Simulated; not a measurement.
# KAg2PS3, r2SCAN: a self-consistent calculation at fixed positions

Program: an electronic-structure code (development build), plane waves with its own PAW datasets. The cell is a crystal's, with a point defect. It was generated, and needn't be a real material.

## Input

Lengths are in Å, energies in eV and positions fractional. Keys for the starting density, mixing and convergence are left out.

```yaml
crystal:
  lattice:
    - [-3.145488, 3.212951, 3.964484]
    - [3.391368, -3.436932, 4.346795]
    - [2.984651, 3.276095, -4.146731]
  atoms:
    - { symbol: K, position: [0.502061, 0.494636, 0.044247] }
    - { symbol: Ag, position: [0.723545, 0.244664, 0.495984] }
    - { symbol: Ag, position: [0.309206, 0.7856, 0.512886] }
    - { symbol: P, position: [0.023581, 0.013566, 0.98858] }
    - { symbol: S, position: [0.663015, 0.021537, 0.967924] }
    - { symbol: S, position: [0.961228, 0.953934, 0.648974] }
    - { symbol: S, position: [0.072814, 0.713291, 0.988665] }
kpoints:
  mp_grid: { grid: [4, 4, 4], shift: [0.5, 0.0, 0.0] }
magnetization:
  spin_polarized: false
scf:
  occupations: { method: fermi_dirac }
  lower_state_search: "off"
hamiltonian:
  pseudopotentials: { kind: paw }
  xc: r2scan
total_charge: 1
basis:
  ecutwfc: 500
```

## Result

- Free energy: -20234.0718 eV per cell, -2890.5817 eV per atom (its zero depends on the PAW datasets)
- Energy extrapolated to zero smearing: -20234.0149 eV per cell
- Valence electrons: 69
- k-points at the start of the run: 32
- Spin: not polarised

Electrons near each atom are the smooth valence density's integral over a sphere (radii in Å: K 1.40, Ag 1.40, P 1.39, S 1.32). The spheres may overlap, only waves up to 11 Å⁻¹ are summed, and the values aren't ionic charges.

| Atom | Electrons |
|---|---|
| K 1 | 7.82 |
| Ag 2 | 17.81 |
| Ag 3 | 18.09 |
| P 4 | 5.65 |
| S 5 | 5.55 |
| S 6 | 5.79 |
| S 7 | 5.44 |

Long-wave Fourier components of the smooth valence density, as its integral over the cell times exp(-iG·r), in electrons:

| h k l | d, Å | Re | Im |
|---|---|---|---|
| 0 1 -1 | 5.239 | -3.72 | -3.82 |
| 0 1 0 | 5.197 | 8.39 | 4.23 |
| 1 0 0 | 4.978 | -6.21 | 3.44 |
| 1 0 -1 | 4.910 | 3.99 | -5.20 |
| 1 -1 0 | 4.650 | -22.5 | -0.42 |
| 0 0 1 | 4.434 | -15.9 | 3.75 |
| 1 1 -1 | 4.145 | -19.3 | 9.51 |
| 1 -1 1 | 3.238 | 27.5 | -0.73 |
| 0 2 -1 | 3.227 | 32.1 | -8.31 |
| 1 -1 -1 | 3.181 | 28.2 | -0.31 |
| 1 1 0 | 3.036 | 31.6 | 1.35 |
| 1 1 -2 | 3.021 | 28.9 | 5.52 |
| 2 0 -1 | 2.977 | 27.6 | -10.1 |
| 1 -2 1 | 2.841 | -8.78 | 7.10 |

This state isn't known to be the ground state.
